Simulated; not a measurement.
# Au6Ga2Sr2, a composed functional: a self-consistent calculation at fixed positions

Program: an electronic-structure code (development build), plane waves with its own PAW datasets. The cell is a known structure type with other elements put in, at an estimated volume, with no exact symmetry. It was generated, and needn't be a real material.

## Input

Lengths are in Å, energies in eV and positions fractional. Keys for the starting density, mixing and convergence are left out.

```yaml
crystal:
  lattice:
    - [6.26578471, 0.18540111, -0.01390313]
    - [0.18540111, 6.25560735, -0.20774285]
    - [-0.01217525, -0.18192558, 5.52361947]
  atoms:
    - { symbol: Au, position: [0.983623, 0.501147, 0.496766] }
    - { symbol: Au, position: [0.967241, 0.017035, 0.513669] }
    - { symbol: Au, position: [0.501321, 0.03698, 0.492192] }
    - { symbol: Au, position: [0.477397, 0.519061, 0.474069] }
    - { symbol: Au, position: [0.252896, 0.256383, 0.833712] }
    - { symbol: Au, position: [0.736456, 0.729418, 0.174106] }
    - { symbol: Ga, position: [0.239378, 0.223714, 0.271145] }
    - { symbol: Ga, position: [0.710574, 0.785813, 0.738764] }
    - { symbol: Sr, position: [0.267064, 0.728169, 0.000247] }
    - { symbol: Sr, position: [0.771566, 0.256496, 0.986084] }
kpoints:
  mp_grid: { grid: [3, 3, 3], shift: [0.0, 0.5, 0.5] }
magnetization:
  spin_polarized: false
scf:
  occupations: { method: fermi_dirac, width: 0.1253 }
  lower_state_search: "off"
hamiltonian:
  pseudopotentials: { kind: paw }
  xc:
    exchange: { pbe: { weight: 1.0, kappa: 0.546, mu: 0.1585 } }
    correlation: lda
basis:
  ecutwfc: 420
```

## Result

- Free energy: -93487.9671 eV per cell, -9348.7967 eV per atom (its zero depends on the PAW datasets)
- Energy extrapolated to zero smearing: -93487.8911 eV per cell
- Valence electrons: 160
- k-points at the start of the run: 14
- Spin: not polarised

Electrons near each atom are the smooth valence density's integral over a sphere (radii in Å: Au 1.40, Ga 1.40, Sr 1.40). The spheres may overlap, only waves up to 11 Å⁻¹ are summed, and the values aren't ionic charges.

| Atom | Electrons |
|---|---|
| Au 1 | 17.91 |
| Au 2 | 17.90 |
| Au 3 | 18.04 |
| Au 4 | 17.91 |
| Au 5 | 17.97 |
| Au 6 | 17.99 |
| Ga 7 | 12.47 |
| Ga 8 | 12.33 |
| Sr 9 | 8.06 |
| Sr 10 | 8.07 |

Long-wave Fourier components of the smooth valence density, as its integral over the cell times exp(-iG·r), in electrons:

| h k l | d, Å | Re | Im |
|---|---|---|---|
| 1 0 0 | 6.258 | -3.89 | 2.52 |
| 0 1 0 | 6.237 | -0.17 | -3.89 |
| 0 0 1 | 5.514 | -36.6 | -2.05 |
| 1 1 0 | 4.554 | -37.8 | -2.09 |
| 1 -1 0 | 4.293 | 36.3 | 9.18 |
| 0 1 -1 | 4.274 | -8.39 | -2.02 |
| 1 0 -1 | 4.140 | -4.17 | -4.25 |
| 1 0 1 | 4.134 | 3.41 | -0.86 |
| 0 1 1 | 4.003 | 3.10 | 7.88 |
| 1 1 -1 | 3.599 | 5.01 | -5.07 |
| 1 -1 1 | 3.463 | -5.02 | -3.29 |
| 1 1 1 | 3.429 | -5.32 | -4.71 |
| 1 -1 -1 | 3.317 | 7.38 | 0.30 |
| 2 0 0 | 3.129 | -3.98 | 5.65 |

This state isn't known to be the ground state.
